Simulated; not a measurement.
# In3Mg3Pr3, a composed functional: a self-consistent calculation at fixed positions

Program: an electronic-structure code (development build), plane waves with its own PAW datasets. The cell is a known structure type with other elements put in, at an estimated volume. It was generated, and needn't be a real material.

## Input

Lengths are in Å, energies in eV and positions fractional. Keys for the starting density, mixing and convergence are left out.

```yaml
crystal:
  lattice:
    - [3.85055764, 6.66935761, 0.0]
    - [-3.85055764, 6.66935761, 0.0]
    - [0.0, 0.0, 4.65320396]
  atoms:
    - { symbol: In, position: [0.0, 0.0, 0.0] }
    - { symbol: In, position: [0.3333, 0.3334, 0.5] }
    - { symbol: In, position: [0.6667, 0.6666, 0.5] }
    - { symbol: Mg, position: [0.7572, 0.2428, 0.5] }
    - { symbol: Mg, position: [0.2428, 0.0, 0.5] }
    - { symbol: Mg, position: [0.0, 0.7572, 0.5] }
    - { symbol: Pr, position: [0.4224, 0.5776, 0.0] }
    - { symbol: Pr, position: [0.5776, 0.0, 0.0] }
    - { symbol: Pr, position: [0.0, 0.4224, 0.0] }
kpoints:
  mp_grid: { grid: [3, 3, 4], shift: [0.0, 0.0, 0.0] }
magnetization:
  spin_polarized: false
scf:
  occupations: { method: cold, width: 0.0475 }
  lower_state_search: "off"
hamiltonian:
  pseudopotentials: { kind: paw }
  xc: { exchange: { rpw86: 0.72, pbe: 0.28 }, correlation: lyp }
basis:
  ecutwfc: 420
```

## Result

- Free energy: -43594.1657 eV per cell, -4843.7962 eV per atom (its zero depends on the PAW datasets)
- Energy extrapolated to zero smearing: -43594.1517 eV per cell
- Valence electrons: 108
- k-points at the start of the run: 12
- Spin: not polarised

Electrons near each atom are the smooth valence density's integral over a sphere (radii in Å: In 1.40, Mg 1.40, Pr 1.40). The spheres may overlap, only waves up to 11 Å⁻¹ are summed, and the values aren't ionic charges.

| Atom | Electrons |
|---|---|
| In 1 | 11.65 |
| In 2 | 11.69 |
| In 3 | 11.69 |
| Mg 4 | 8.98 |
| Mg 5 | 8.98 |
| Mg 6 | 8.98 |
| Pr 7 | 10.41 |
| Pr 8 | 10.41 |
| Pr 9 | 10.41 |

Long-wave Fourier components of the smooth valence density, as its integral over the cell times exp(-iG·r), in electrons:

| h k l | d, Å | Re | Im |
|---|---|---|---|
| 0 1 0 | 6.669 | 1.71 | 0.00 |
| 1 0 0 | 6.669 | 1.72 | 0.00 |
| 1 1 0 | 6.669 | 1.72 | 0.00 |
| 0 0 1 | 4.653 | -9.00 | 0.00 |
| 1 2 0 | 3.851 | 11.5 | -1.80 |
| 1 -1 0 | 3.851 | 11.5 | -1.80 |
| 2 1 0 | 3.851 | 11.5 | 1.80 |
| 0 1 1 | 3.816 | 4.04 | 0.00 |
| 0 1 -1 | 3.816 | 4.04 | 0.00 |
| 1 0 1 | 3.816 | 4.03 | 0.00 |
| 1 0 -1 | 3.816 | 4.03 | 0.00 |
| 1 1 1 | 3.816 | 4.03 | 0.00 |
| 1 1 -1 | 3.816 | 4.03 | 0.00 |
| 0 2 0 | 3.335 | 6.12 | 0.00 |

A later search on this cell and these settings reached a state 5.5 meV per atom lower, so the state above isn't the ground state.
